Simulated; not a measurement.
# As2O6Ba6Si2, r2SCAN: a self-consistent calculation at fixed positions

Program: an electronic-structure code (development build), plane waves with its own PAW datasets. The cell is a known structure type with other elements put in, at an estimated volume. It was generated, and needn't be a real material.

## Input

Lengths are in Å, energies in eV and positions fractional. Keys for the starting density, mixing and convergence are left out.

```yaml
crystal:
  lattice:
    - [5.558619, 0.0, 0.0]
    - [-2.779309, 4.813907, 0.0]
    - [0.0, 0.0, 13.681362]
  atoms:
    - { symbol: As, position: [0.0, 0.0, 0.0] }
    - { symbol: As, position: [0.0, 0.0, 0.5] }
    - { symbol: O, position: [0.5225, 0.045, 0.25] }
    - { symbol: O, position: [0.4775, 0.5225, 0.75] }
    - { symbol: O, position: [0.955, 0.4775, 0.25] }
    - { symbol: O, position: [0.4775, 0.955, 0.75] }
    - { symbol: O, position: [0.5225, 0.4775, 0.25] }
    - { symbol: O, position: [0.045, 0.5225, 0.75] }
    - { symbol: Ba, position: [0.33333, 0.66667, 0.09945] }
    - { symbol: Ba, position: [0.66666, 0.33333, 0.59945] }
    - { symbol: Ba, position: [0.33333, 0.66667, 0.40055] }
    - { symbol: Ba, position: [0.66667, 0.33334, 0.90055] }
    - { symbol: Si, position: [0.33333, 0.66667, 0.75] }
    - { symbol: Si, position: [0.66666, 0.33333, 0.25] }
    - { symbol: Ba, position: [0.0, 0.0, 0.25] }
    - { symbol: Ba, position: [0.0, 0.0, 0.75] }
kpoints:
  mp_grid: { grid: [4, 4, 2], shift: [0.0, 0.0, 0.0] }
magnetization:
  spin_polarized: false
scf:
  occupations: { method: gaussian, width: 0.0733 }
  lower_state_search: "off"
hamiltonian:
  pseudopotentials: { kind: paw }
  xc: r2scan
basis:
  ecutwfc: 500
```

## Result

- Free energy: -50218.9048 eV per cell, -3138.6815 eV per atom (its zero depends on the PAW datasets)
- Energy extrapolated to zero smearing: -50218.8823 eV per cell
- Valence electrons: 134
- k-points at the start of the run: 8
- Spin: not polarised

Electrons near each atom are the smooth valence density's integral over a sphere (radii in Å: As 1.40, O 0.95, Ba 1.40, Si 1.40). The spheres may overlap, only waves up to 11 Å⁻¹ are summed, and the values aren't ionic charges.

| Atom | Electrons |
|---|---|
| As 1 | 14.02 |
| As 2 | 14.02 |
| O 3 | 6.06 |
| O 4 | 6.06 |
| O 5 | 6.06 |
| O 6 | 6.06 |
| O 7 | 6.06 |
| O 8 | 6.06 |
| Ba 9 | 7.37 |
| Ba 10 | 7.37 |
| Ba 11 | 7.37 |
| Ba 12 | 7.37 |
| Si 13 | 10.23 |
| Si 14 | 10.23 |
| Ba 15 | 7.42 |
| Ba 16 | 7.42 |

Long-wave Fourier components of the smooth valence density, as its integral over the cell times exp(-iG·r), in electrons:

| h k l | d, Å | Re | Im |
|---|---|---|---|
| 0 0 2 | 6.841 | -18.2 | 0.00 |
| 1 -1 0 | 4.814 | 12.4 | 0.00 |
| 0 1 0 | 4.814 | 12.4 | 0.00 |
| 1 0 0 | 4.814 | 12.4 | 0.00 |
| 0 1 1 | 4.541 | 2.22 | 0.00 |
| 0 1 -1 | 4.541 | -2.22 | 0.00 |
| 1 0 1 | 4.541 | -2.22 | 0.00 |
| 1 0 -1 | 4.541 | 2.22 | 0.00 |
| 1 -1 1 | 4.541 | 2.22 | 0.00 |
| 1 -1 -1 | 4.541 | -2.22 | 0.00 |
| 1 0 2 | 3.937 | 22.8 | 0.00 |
| 1 0 -2 | 3.937 | 22.8 | 0.00 |
| 1 -1 2 | 3.937 | 22.8 | 0.00 |
| 1 -1 -2 | 3.937 | 22.8 | 0.00 |

This state isn't known to be the ground state.
